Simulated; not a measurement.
# ScO8Na3, PBE: a self-consistent calculation at fixed positions

Program: an electronic-structure code (development build), plane waves with its own PAW datasets. The cell is a known structure type with other elements put in, then strained and with its atoms displaced. It was generated, and needn't be a real material.

## Input

Lengths are in Å, energies in eV and positions fractional. Keys for the starting density, mixing and convergence are left out.

```yaml
crystal:
  lattice:
    - [-3.112133, 3.1263, 3.411638]
    - [3.165805, -3.127818, 3.45982]
    - [3.126345, 3.142029, -3.412963]
  atoms:
    - { symbol: Sc, position: [0.992654, 0.989466, 0.992699] }
    - { symbol: O, position: [0.668129, 0.655302, 0.711075] }
    - { symbol: O, position: [0.330833, 0.045958, 0.989947] }
    - { symbol: O, position: [0.954488, 0.951435, 0.28316] }
    - { symbol: O, position: [0.055375, 0.343192, 0.988763] }
    - { symbol: O, position: [0.762253, 0.756548, 0.573949] }
    - { symbol: O, position: [0.229517, 0.802742, 0.990593] }
    - { symbol: O, position: [0.211577, 0.198731, 0.424273] }
    - { symbol: O, position: [0.790306, 0.237589, 0.997053] }
    - { symbol: Na, position: [0.760385, 0.26461, 0.508797] }
    - { symbol: Na, position: [0.255513, 0.75027, 0.504073] }
    - { symbol: Na, position: [0.507363, 0.50762, 0.007147] }
kpoints:
  mp_grid: { grid: [4, 4, 4], shift: [0.5, 0.5, 0.0] }
magnetization:
  spin_polarized: false
scf:
  occupations: { method: fermi_dirac }
  lower_state_search: "off"
hamiltonian:
  pseudopotentials: { kind: paw }
  xc: pbe
basis:
  ecutwfc: 420
```

## Result

- Free energy: -11124.7821 eV per cell, -927.0652 eV per atom (its zero depends on the PAW datasets)
- Energy extrapolated to zero smearing: -11124.6240 eV per cell
- Valence electrons: 86
- k-points at the start of the run: 32
- Spin: not polarised

Electrons near each atom are the smooth valence density's integral over a sphere (radii in Å: Sc 1.40, O 0.95, Na 1.40). The spheres may overlap, only waves up to 11 Å⁻¹ are summed, and the values aren't ionic charges.

| Atom | Electrons |
|---|---|
| Sc 1 | 12.78 |
| O 2 | 6.05 |
| O 3 | 5.90 |
| O 4 | 5.85 |
| O 5 | 5.69 |
| O 6 | 6.01 |
| O 7 | 5.88 |
| O 8 | 5.77 |
| O 9 | 5.66 |
| Na 10 | 8.29 |
| Na 11 | 8.26 |
| Na 12 | 8.30 |

Long-wave Fourier components of the smooth valence density, as its integral over the cell times exp(-iG·r), in electrons:

| h k l | d, Å | Re | Im |
|---|---|---|---|
| 0 1 0 | 4.676 | 8.35 | 0.91 |
| 0 1 -1 | 4.632 | 10.6 | 0.60 |
| 1 0 0 | 4.630 | 9.60 | 0.41 |
| 1 0 -1 | 4.605 | 10.3 | -0.40 |
| 0 0 1 | 4.451 | 10.1 | 1.64 |
| 1 -1 0 | 4.431 | 9.67 | -1.85 |
| 1 1 -1 | 3.435 | 3.87 | 1.51 |
| 1 -1 -1 | 3.146 | 6.39 | 0.97 |
| 1 -1 1 | 3.134 | 6.89 | -1.23 |
| 1 1 0 | 2.733 | 20.8 | -10.7 |
| 0 2 -1 | 2.730 | 21.3 | 10.1 |
| 1 1 -2 | 2.706 | 20.5 | -8.69 |
| 2 0 -1 | 2.700 | 20.6 | 7.78 |
| 0 1 1 | 2.619 | -3.28 | -10.7 |

This state isn't known to be the ground state.
